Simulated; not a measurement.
# Pd3Y, a composed functional: a self-consistent calculation at fixed positions

Program: an electronic-structure code (development build), plane waves with its own PAW datasets. The cell is a slab in vacuum. It was generated, and needn't be a real material.

## Input

Lengths are in Å, energies in eV and positions fractional. Keys for the starting density, mixing and convergence are left out.

```yaml
crystal:
  lattice:
    - [4.081209, 0.0, 0.0]
    - [-0.010854, 5.762125, 0.0]
    - [0.0, 0.0, 18.45069202]
  atoms:
    - { symbol: Pd, position: [0.494359, 0.127708, 0.53190764] }
    - { symbol: Pd, position: [0.993475, 0.365937, 0.46068733] }
    - { symbol: Pd, position: [0.502737, 0.63374, 0.53931267] }
    - { symbol: "Y", position: [0.009329, 0.884419, 0.46420673] }
kpoints:
  mp_grid: { grid: [5, 3, 1], shift: [0.0, 0.0, 0.0] }
magnetization:
  spin_polarized: false
scf:
  occupations: { method: fermi_dirac }
  lower_state_search: "off"
hamiltonian:
  pseudopotentials: { kind: paw }
  xc: { exchange: rpw86, correlation: lda }
efield:
  axis: 3
  dipole_correction: true
  amplitude: -0.005
basis:
  ecutwfc: 420
```

## Result

- Free energy: -25141.3271 eV per cell, -6285.3318 eV per atom (its zero depends on the PAW datasets)
- Energy extrapolated to zero smearing: -25141.2993 eV per cell
- Valence electrons: 65
- k-points at the start of the run: 8
- Spin: not polarised

Electrons near each atom are the smooth valence density's integral over a sphere (radii in Å: Pd 1.40, Y 1.40). The spheres may overlap, only waves up to 11 Å⁻¹ are summed, and the values aren't ionic charges.

| Atom | Electrons |
|---|---|
| Pd 1 | 17.23 |
| Pd 2 | 17.19 |
| Pd 3 | 17.17 |
| Y 4 | 8.91 |

Long-wave Fourier components of the smooth valence density, as its integral over the cell times exp(-iG·r), in electrons:

| h k l | d, Å | Re | Im |
|---|---|---|---|
| 0 0 1 | 18.451 | -62.3 | 1.21 |
| 0 0 2 | 9.225 | 54.9 | -2.43 |
| 0 0 3 | 6.150 | -44.1 | 3.60 |
| 0 1 0 | 5.762 | -3.86 | -5.91 |
| 0 1 1 | 5.500 | 1.21 | 6.65 |
| 0 1 -1 | 5.500 | 5.94 | 4.87 |
| 0 1 2 | 4.887 | 1.61 | -7.03 |
| 0 1 -2 | 4.887 | -7.14 | -3.61 |
| 0 0 4 | 4.613 | 31.7 | -4.59 |
| 0 1 3 | 4.205 | -4.19 | 7.05 |
| 0 1 -3 | 4.205 | 7.35 | 2.26 |
| 1 0 0 | 4.081 | -7.24 | -0.09 |
| 1 0 1 | 3.985 | 7.19 | -10.9 |
| 1 0 -1 | 3.985 | 7.00 | 11.1 |

This state isn't known to be the ground state.
